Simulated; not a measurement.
# K4O6Pb4, r2SCAN: a self-consistent calculation at fixed positions

Program: an electronic-structure code (development build), plane waves with its own PAW datasets. The cell is strained, with displaced atoms. It was generated, and needn't be a real material.

## Input

Lengths are in Å, energies in eV and positions fractional. Keys for the starting density, mixing and convergence are left out.

```yaml
crystal:
  lattice:
    - [-4.27675, 4.214662, 4.22929]
    - [4.208362, -4.234559, 4.180799]
    - [4.277291, 4.2351, -4.249187]
  atoms:
    - { symbol: K, position: [0.038744, 0.037045, 0.04031] }
    - { symbol: K, position: [0.510879, 0.000279, 0.458304] }
    - { symbol: K, position: [0.453547, 0.500184, 0.99617] }
    - { symbol: K, position: [0.008858, 0.464447, 0.504249] }
    - { symbol: O, position: [0.248297, 0.53837, 0.285639] }
    - { symbol: O, position: [0.748982, 0.958737, 0.21414] }
    - { symbol: O, position: [0.302656, 0.250533, 0.5419] }
    - { symbol: O, position: [0.208981, 0.753574, 0.969303] }
    - { symbol: O, position: [0.540812, 0.302742, 0.25848] }
    - { symbol: O, position: [0.961954, 0.207922, 0.750356] }
    - { symbol: Pb, position: [0.509821, 0.510248, 0.516437] }
    - { symbol: Pb, position: [0.498826, 0.997961, 0.97942] }
    - { symbol: Pb, position: [0.984438, 0.501915, 0.001136] }
    - { symbol: Pb, position: [0.004222, 0.987799, 0.489174] }
kpoints:
  mp_grid: { grid: [3, 3, 3], shift: [0.5, 0.0, 0.5] }
magnetization:
  spin_polarized: false
scf:
  occupations: { method: fermi_dirac }
  lower_state_search: "off"
hamiltonian:
  pseudopotentials: { kind: paw }
  xc: r2scan
basis:
  ecutwfc: 500
```

## Result

- Free energy: -57268.8481 eV per cell, -4090.6320 eV per atom (its zero depends on the PAW datasets)
- Energy extrapolated to zero smearing: -57268.8481 eV per cell
- Valence electrons: 128
- k-points at the start of the run: 14
- Spin: not polarised

Electrons near each atom are the smooth valence density's integral over a sphere (radii in Å: K 1.40, O 0.95, Pb 1.40). The spheres may overlap, only waves up to 11 Å⁻¹ are summed, and the values aren't ionic charges.

| Atom | Electrons |
|---|---|
| K 1 | 7.87 |
| K 2 | 7.87 |
| K 3 | 7.87 |
| K 4 | 7.86 |
| O 5 | 5.64 |
| O 6 | 5.66 |
| O 7 | 5.68 |
| O 8 | 5.65 |
| O 9 | 5.62 |
| O 10 | 5.62 |
| Pb 11 | 12.15 |
| Pb 12 | 11.99 |
| Pb 13 | 12.08 |
| Pb 14 | 12.10 |

Long-wave Fourier components of the smooth valence density, as the integral over the cell of the density times exp(-iG·r), in electrons:

| h k l | d, Å | Re | Im |
|---|---|---|---|
| 1 0 -1 | 6.022 | 0.96 | -8.59 |
| 0 0 1 | 5.987 | -0.20 | -10.2 |
| 1 -1 0 | 5.987 | 0.53 | 9.95 |
| 0 1 -1 | 5.975 | -0.67 | 11.2 |
| 1 0 0 | 5.947 | -0.29 | -10.5 |
| 0 1 0 | 5.925 | -0.34 | -9.56 |
| 1 -1 -1 | 4.242 | -23.5 | 0.78 |
| 1 -1 1 | 4.225 | -23.4 | -0.64 |
| 1 1 -1 | 4.205 | -23.4 | -0.24 |
| 1 0 -2 | 3.478 | -2.69 | -8.01 |
| 2 -1 -1 | 3.472 | -2.99 | 7.50 |
| 1 1 -2 | 3.465 | -3.21 | -6.83 |
| 0 1 -2 | 3.464 | 3.22 | 5.43 |
| 2 0 -1 | 3.454 | 3.67 | -6.70 |

This state isn't known to be the ground state.
